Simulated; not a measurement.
# Sn4Ni2, r2SCAN: a self-consistent calculation at fixed positions

Program: an electronic-structure code (development build), plane waves with its own PAW datasets. The cell is a known structure type with other elements put in, then strained and with its atoms displaced. It was generated, and needn't be a real material.

## Input

Lengths are in Å, energies in eV and positions fractional. Keys for the starting density, mixing and convergence are left out.

```yaml
crystal:
  lattice:
    - [-3.223925, 3.201168, 2.8882]
    - [3.194635, -3.212066, 2.867561]
    - [3.257456, 3.245598, -2.900431]
  atoms:
    - { symbol: Sn, position: [0.660841, 0.172987, 0.856302] }
    - { symbol: Sn, position: [0.143209, 0.303137, 0.508671] }
    - { symbol: Sn, position: [0.338985, 0.812302, 0.168197] }
    - { symbol: Sn, position: [0.798727, 0.644089, 0.474426] }
    - { symbol: Ni, position: [0.263689, 0.251061, 0.008366] }
    - { symbol: Ni, position: [0.761595, 0.749051, 0.006878] }
kpoints:
  mp_grid: { grid: [4, 4, 4], shift: [0.5, 0.5, 0.5] }
magnetization:
  spin_polarized: false
scf:
  occupations: { method: fermi_dirac, width: 0.0632 }
  lower_state_search: "off"
hamiltonian:
  pseudopotentials: { kind: paw }
  xc: r2scan
basis:
  ecutwfc: 500
```

## Result

- Free energy: -35844.9274 eV per cell, -5974.1546 eV per atom (its zero depends on the PAW datasets)
- Energy extrapolated to zero smearing: -35844.9053 eV per cell
- Valence electrons: 92
- k-points at the start of the run: 32
- Spin: not polarised

Electrons near each atom are the smooth valence density's integral over a sphere (radii in Å: Sn 1.40, Ni 1.38). The spheres may overlap, only waves up to 11 Å⁻¹ are summed, and the values aren't ionic charges.

| Atom | Electrons |
|---|---|
| Sn 1 | 12.23 |
| Sn 2 | 12.21 |
| Sn 3 | 12.22 |
| Sn 4 | 12.25 |
| Ni 5 | 17.62 |
| Ni 6 | 17.58 |

Long-wave Fourier components of the smooth valence density, as its integral over the cell times exp(-iG·r), in electrons:

| h k l | d, Å | Re | Im |
|---|---|---|---|
| 0 0 1 | 4.584 | 22.3 | -3.57 |
| 1 -1 0 | 4.537 | 22.1 | -1.34 |
| 1 0 -1 | 4.317 | -3.19 | -0.85 |
| 0 1 -1 | 4.301 | -2.80 | -0.43 |
| 1 0 0 | 4.285 | -1.65 | 1.78 |
| 0 1 0 | 4.273 | -1.22 | -1.23 |
| 1 -1 -1 | 3.226 | 9.09 | -0.93 |
| 1 -1 1 | 3.223 | 9.34 | -3.41 |
| 1 1 -1 | 2.878 | 3.77 | 7.37 |
| 1 0 -2 | 2.599 | 23.1 | 2.86 |
| 0 1 -2 | 2.595 | -17.8 | -3.05 |
| 1 0 1 | 2.578 | -19.5 | -0.10 |
| 2 -1 -1 | 2.578 | -18.2 | -2.18 |
| 0 1 1 | 2.576 | 21.5 | 1.32 |

This state isn't known to be the ground state.
